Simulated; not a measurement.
# La2Os4, PBE with spin-orbit coupling: a self-consistent calculation at fixed positions

Program: an electronic-structure code (development build), plane waves with its own PAW datasets. The cell is a known structure type with other elements put in, then strained and with its atoms displaced. It was generated, and needn't be a real material.

## Input

Lengths are in Å, energies in eV and positions fractional. Keys for the starting density, mixing and convergence are left out.

```yaml
crystal:
  lattice:
    - [-0.056028, 4.031526, 3.984035]
    - [3.933601, -0.049733, 3.97774]
    - [3.927977, 4.019606, -0.044109]
  atoms:
    - { symbol: La, position: [0.005656, 0.99431, 0.96445] }
    - { symbol: La, position: [0.242774, 0.224281, 0.277196] }
    - { symbol: Os, position: [0.638716, 0.634867, 0.669781] }
    - { symbol: Os, position: [0.150351, 0.631677, 0.635563] }
    - { symbol: Os, position: [0.605576, 0.668086, 0.085865] }
    - { symbol: Os, position: [0.647459, 0.131388, 0.62883] }
kpoints:
  mp_grid: { grid: [4, 4, 4], shift: [0.0, 0.5, 0.5] }
magnetization:
  noncollinear: true
  spin_orbit: true
scf:
  occupations: { method: methfessel_paxton, width: 0.058 }
hamiltonian:
  pseudopotentials: { kind: paw_fr }
  xc: pbe
basis:
  ecutwfc: 420
```

## Result

- Free energy: -58165.1823 eV per cell, -9694.1970 eV per atom (its zero depends on the PAW datasets)
- Energy extrapolated to zero smearing: -58165.1824 eV per cell
- Valence electrons: 86
- k-points at the start of the run: 32
- Spin: spinor wavefunctions, with every site's spin moment under 0.01 μB

Electrons near each atom are the smooth valence density's integral over a sphere (radii in Å: La 1.40, Os 1.40). The spheres may overlap, only waves up to 11 Å⁻¹ are summed, and the values aren't ionic charges.

| Atom | Electrons |
|---|---|
| La 1 | 8.36 |
| La 2 | 8.31 |
| Os 3 | 14.87 |
| Os 4 | 14.70 |
| Os 5 | 14.88 |
| Os 6 | 14.72 |

Long-wave Fourier components of the smooth valence density, as its integral over the cell times exp(-iG·r), in electrons:

| h k l | d, Å | Re | Im |
|---|---|---|---|
| 1 0 0 | 4.652 | -10.7 | 9.88 |
| 0 1 0 | 4.641 | -6.26 | 13.6 |
| 0 0 1 | 4.633 | -6.56 | 17.6 |
| 1 1 1 | 4.565 | -11.0 | -9.76 |
| 1 0 1 | 4.050 | -7.71 | 1.80 |
| 1 1 0 | 4.003 | 1.15 | -1.38 |
| 0 1 1 | 3.958 | -4.27 | 2.30 |
| 0 1 -1 | 2.861 | 7.90 | 7.02 |
| 1 -1 0 | 2.853 | 6.50 | 4.29 |
| 2 1 1 | 2.833 | 8.20 | 7.76 |
| 1 0 -1 | 2.833 | 6.76 | 2.43 |
| 1 1 2 | 2.809 | 8.37 | -0.95 |
| 1 2 1 | 2.797 | 7.45 | 3.67 |
| 1 -1 1 | 2.448 | 14.0 | -8.34 |

This state isn't known to be the ground state.
